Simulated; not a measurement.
# Fe2F6, r2SCAN: a self-consistent calculation at fixed positions

Program: an electronic-structure code (development build), plane waves with its own PAW datasets. The cell is a known structure type with other elements put in, at an estimated volume. It was generated, and needn't be a real material.

## Input

Lengths are in Å, energies in eV and positions fractional. Keys for the starting density, mixing and convergence are left out.

```yaml
crystal:
  lattice:
    - [2.247483, -1.593067, -4.045526]
    - [0.0, 2.754828, -4.045526]
    - [3.081893, 1.593067, 4.045526]
  atoms:
    - { symbol: Fe, position: [0.0, 0.0, 0.0], spin: 4.0 }
    - { symbol: Fe, position: [0.5, 0.5, 0.5], spin: -4.0 }
    - { symbol: F, position: [0.9, 0.6, 0.75] }
    - { symbol: F, position: [0.25, 0.9, 0.75] }
    - { symbol: F, position: [0.6, 0.25, 0.75] }
    - { symbol: F, position: [0.1, 0.4, 0.25] }
    - { symbol: F, position: [0.75, 0.1, 0.25] }
    - { symbol: F, position: [0.4, 0.75, 0.25] }
kpoints:
  mp_grid: { grid: [5, 5, 4], shift: [0.0, 0.0, 0.5] }
magnetization:
  spin_polarized: true
scf:
  occupations: { method: fermi_dirac }
hamiltonian:
  pseudopotentials: { kind: paw }
  xc: r2scan
basis:
  ecutwfc: 500
```

## Result

- Free energy: -13833.7457 eV per cell, -1729.2182 eV per atom (its zero depends on the PAW datasets)
- Energy extrapolated to zero smearing: -13833.7457 eV per cell
- Valence electrons: 74
- k-points at the start of the run: 50
- Spin: collinear
- Total spin moment of the cell: about 0.0 μB

Electrons near each atom are the smooth valence density's integral over a sphere (radii in Å: Fe 1.40, F 0.96). The spheres may overlap, only waves up to 11 Å⁻¹ are summed, and the values aren't ionic charges. The spin moments are the program's own, from other spheres that don't overlap.

| Atom | Electrons | Spin moment, μB |
|---|---|---|
| Fe 1 | 15.76 | 4.01 |
| Fe 2 | 15.76 | -4.01 |
| F 3 | 6.75 | 0.00 |
| F 4 | 6.75 | 0.00 |
| F 5 | 6.75 | 0.00 |
| F 6 | 6.75 | 0.00 |
| F 7 | 6.75 | 0.00 |
| F 8 | 6.75 | 0.00 |

Long-wave Fourier components of the smooth valence density, as its integral over the cell times exp(-iG·r), in electrons:

| h k l | d, Å | Re | Im |
|---|---|---|---|
| 1 0 -1 | 3.594 | 26.1 | 0.00 |
| 1 1 0 | 3.594 | 26.1 | 0.00 |
| 0 1 -1 | 3.594 | 26.1 | 0.00 |
| 1 0 1 | 2.647 | 18.8 | 0.00 |
| 1 1 -2 | 2.647 | 18.8 | 0.00 |
| 0 1 1 | 2.647 | 18.8 | 0.00 |
| 2 1 -1 | 2.447 | 5.34 | 0.00 |
| 1 2 -1 | 2.447 | 5.34 | 0.00 |
| 1 -1 0 | 2.447 | 5.34 | 0.00 |
| 0 0 2 | 2.259 | -8.54 | 0.00 |
| 2 1 0 | 2.152 | -22.2 | 0.00 |
| 2 1 -2 | 2.152 | 22.2 | 0.00 |
| 1 2 0 | 2.152 | 22.2 | 0.00 |
| 1 -1 1 | 2.152 | 22.2 | 0.00 |

This state isn't known to be the ground state.
